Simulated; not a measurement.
# VOCl4, PBE +U: a self-consistent calculation at fixed positions

Program: an electronic-structure code (development build), plane waves with its own PAW datasets. The cell is a known structure type with other elements put in, then strained and with its atoms displaced. It was generated, and needn't be a real material.

## Input

Lengths are in Å, energies in eV and positions fractional. Keys for the starting density, mixing and convergence are left out.

```yaml
crystal:
  lattice:
    - [-0.000473, 0.004751, 4.001313]
    - [4.279088, -4.260501, 1.995113]
    - [4.242328, 4.223268, -1.996116]
  atoms:
    - { symbol: V, position: [0.005026, 0.012269, 0.995745] }
    - { symbol: O, position: [0.56352, 0.9938, 0.998382] }
    - { symbol: Cl, position: [0.362499, 0.8008, 0.297183] }
    - { symbol: Cl, position: [0.135844, 0.666915, 0.820798] }
    - { symbol: Cl, position: [0.791977, 0.210354, 0.642532] }
    - { symbol: Cl, position: [0.021449, 0.307123, 0.184024] }
kpoints:
  mp_grid: { grid: [5, 3, 3], shift: [0.0, 0.5, 0.5] }
magnetization:
  spin_polarized: true
scf:
  occupations: { method: fermi_dirac }
hamiltonian:
  pseudopotentials: { kind: paw }
  xc: pbe
  hubbard:
    projectors: all-electron-ortho-atomic
    sites: [{ species: V, l: d, u_eff: 5.03 }]
basis:
  ecutwfc: 420
```

## Result

- Free energy: -7795.3865 eV per cell, -1299.2311 eV per atom (its zero depends on the PAW datasets)
- Energy extrapolated to zero smearing: -7795.3081 eV per cell
- Valence electrons: 47
- k-points at the start of the run: 23
- Spin: collinear
- Total spin moment of the cell: about -0.9 μB

Electrons near each atom are the smooth valence density's integral over a sphere (radii in Å: V 1.40, O 0.95, Cl 1.28). The spheres may overlap, only waves up to 11 Å⁻¹ are summed, and the values aren't ionic charges. The spin moments are the program's own, from other spheres that don't overlap.

| Atom | Electrons | Spin moment, μB |
|---|---|---|
| V 1 | 12.71 | 0.74 |
| O 2 | 5.50 | -0.56 |
| Cl 3 | 6.12 | -0.28 |
| Cl 4 | 6.08 | -0.31 |
| Cl 5 | 6.06 | -0.28 |
| Cl 6 | 6.20 | -0.15 |

Eigenvalues of the Hubbard occupation matrices (spin up; spin down):

- V 1 3d: 0.24 0.36 0.45 0.49 0.66; 0.12 0.13 0.17 0.29 0.37

Long-wave Fourier components of the smooth valence density, as its integral over the cell times exp(-iG·r), in electrons:

| h k l | d, Å | Re | Im |
|---|---|---|---|
| 0 1 0 | 6.040 | 15.0 | -1.19 |
| 0 0 1 | 5.988 | 16.2 | -0.71 |
| 0 1 1 | 4.261 | 12.1 | 0.17 |
| 0 1 -1 | 4.244 | 11.8 | 1.94 |
| 1 0 0 | 3.623 | 10.1 | -1.30 |
| 1 0 -1 | 3.622 | 11.7 | -4.00 |
| 1 1 0 | 3.622 | 10.5 | -2.73 |
| 1 1 -1 | 3.616 | 11.5 | -2.49 |
| 0 2 0 | 3.020 | 2.08 | -1.24 |
| 0 0 2 | 2.994 | 4.30 | -0.88 |
| 1 -1 -1 | 2.765 | 1.65 | 3.12 |
| 1 -1 0 | 2.763 | -5.15 | 7.10 |
| 1 2 0 | 2.762 | 2.21 | -0.61 |
| 1 2 -1 | 2.757 | -5.28 | 5.14 |

This state isn't known to be the ground state.
